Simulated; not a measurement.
# Li2Mn4O8, PBE +U: a self-consistent calculation at fixed positions

Program: an electronic-structure code (development build), plane waves with its own PAW datasets. The cell is a known structure type with other elements put in, at an estimated volume. It was generated, and needn't be a real material.

## Input

Lengths are in Å, energies in eV and positions fractional. Keys for the starting density, mixing and convergence are left out.

```yaml
crystal:
  lattice:
    - [0.0, 4.06323268, 4.06323268]
    - [4.06323268, 0.0, 4.06323268]
    - [4.06323268, 4.06323268, 0.0]
  atoms:
    - { symbol: Li, position: [0.125, 0.125, 0.125] }
    - { symbol: Li, position: [0.875, 0.875, 0.875] }
    - { symbol: Mn, position: [0.5, 0.5, 0.5] }
    - { symbol: Mn, position: [0.0, 0.5, 0.5] }
    - { symbol: Mn, position: [0.5, 0.5, 0.0] }
    - { symbol: Mn, position: [0.5, 0.0, 0.5] }
    - { symbol: O, position: [0.2647, 0.2647, 0.2647] }
    - { symbol: O, position: [0.2941, 0.7353, 0.7353] }
    - { symbol: O, position: [0.2647, 0.2647, 0.7059] }
    - { symbol: O, position: [0.7353, 0.2941, 0.7353] }
    - { symbol: O, position: [0.7059, 0.2647, 0.2647] }
    - { symbol: O, position: [0.7353, 0.7353, 0.7353] }
    - { symbol: O, position: [0.2647, 0.7059, 0.2647] }
    - { symbol: O, position: [0.7353, 0.7353, 0.2941] }
kpoints:
  mp_grid: { grid: [4, 4, 4], shift: [0.0, 0.0, 0.0] }
magnetization:
  spin_polarized: true
scf:
  occupations: { method: cold, width: 0.1493 }
hamiltonian:
  pseudopotentials: { kind: paw }
  xc: pbe
  hubbard:
    projectors: all-electron-ortho-atomic
    sites: [{ species: Mn, l: d, u_eff: 3.79 }]
basis:
  ecutwfc: 420
```

## Result

- Free energy: -20540.3850 eV per cell, -1467.1704 eV per atom (its zero depends on the PAW datasets)
- Energy extrapolated to zero smearing: -20540.3854 eV per cell
- Valence electrons: 114
- k-points at the start of the run: 36 (the crystal's symmetry wasn't imposed)
- Spin: collinear
- Total spin moment of the cell: about 0.0 μB

Electrons near each atom are the smooth valence density's integral over a sphere (radii in Å: Li 1.40, Mn 1.40, O 0.95). The spheres may overlap, only waves up to 11 Å⁻¹ are summed, and the values aren't ionic charges. The spin moments are the program's own, from other spheres that don't overlap.

| Atom | Electrons | Spin moment, μB |
|---|---|---|
| Li 1 | 3.56 | 0.00 |
| Li 2 | 3.56 | 0.00 |
| Mn 3 | 15.73 | -3.00 |
| Mn 4 | 15.73 | -3.00 |
| Mn 5 | 15.73 | 3.00 |
| Mn 6 | 15.73 | 3.00 |
| O 7 | 5.78 | 0.01 |
| O 8 | 5.78 | 0.01 |
| O 9 | 5.78 | -0.01 |
| O 10 | 5.78 | -0.01 |
| O 11 | 5.78 | 0.01 |
| O 12 | 5.78 | 0.01 |
| O 13 | 5.78 | -0.01 |
| O 14 | 5.78 | -0.01 |

Long-wave Fourier components of the smooth valence density, as its integral over the cell times exp(-iG·r), in electrons:

| h k l | d, Å | Re | Im |
|---|---|---|---|
| 0 0 1 | 4.692 | -27.5 | 0.00 |
| 0 1 0 | 4.692 | -27.5 | 0.00 |
| 1 0 0 | 4.692 | -27.5 | 0.00 |
| 1 1 1 | 4.692 | 27.5 | 0.00 |
| 0 1 -1 | 2.873 | 4.94 | 0.00 |
| 1 0 -1 | 2.873 | 4.91 | 0.00 |
| 1 1 2 | 2.873 | -4.91 | 0.00 |
| 1 2 1 | 2.873 | -4.91 | 0.00 |
| 1 -1 0 | 2.873 | 4.91 | 0.00 |
| 2 1 1 | 2.873 | -4.94 | 0.00 |
| 0 1 2 | 2.450 | -18.8 | 0.00 |
| 0 2 1 | 2.450 | -18.8 | 0.00 |
| 1 0 2 | 2.450 | -18.7 | 0.00 |
| 1 1 -1 | 2.450 | 18.7 | 0.00 |

This state isn't known to be the ground state.
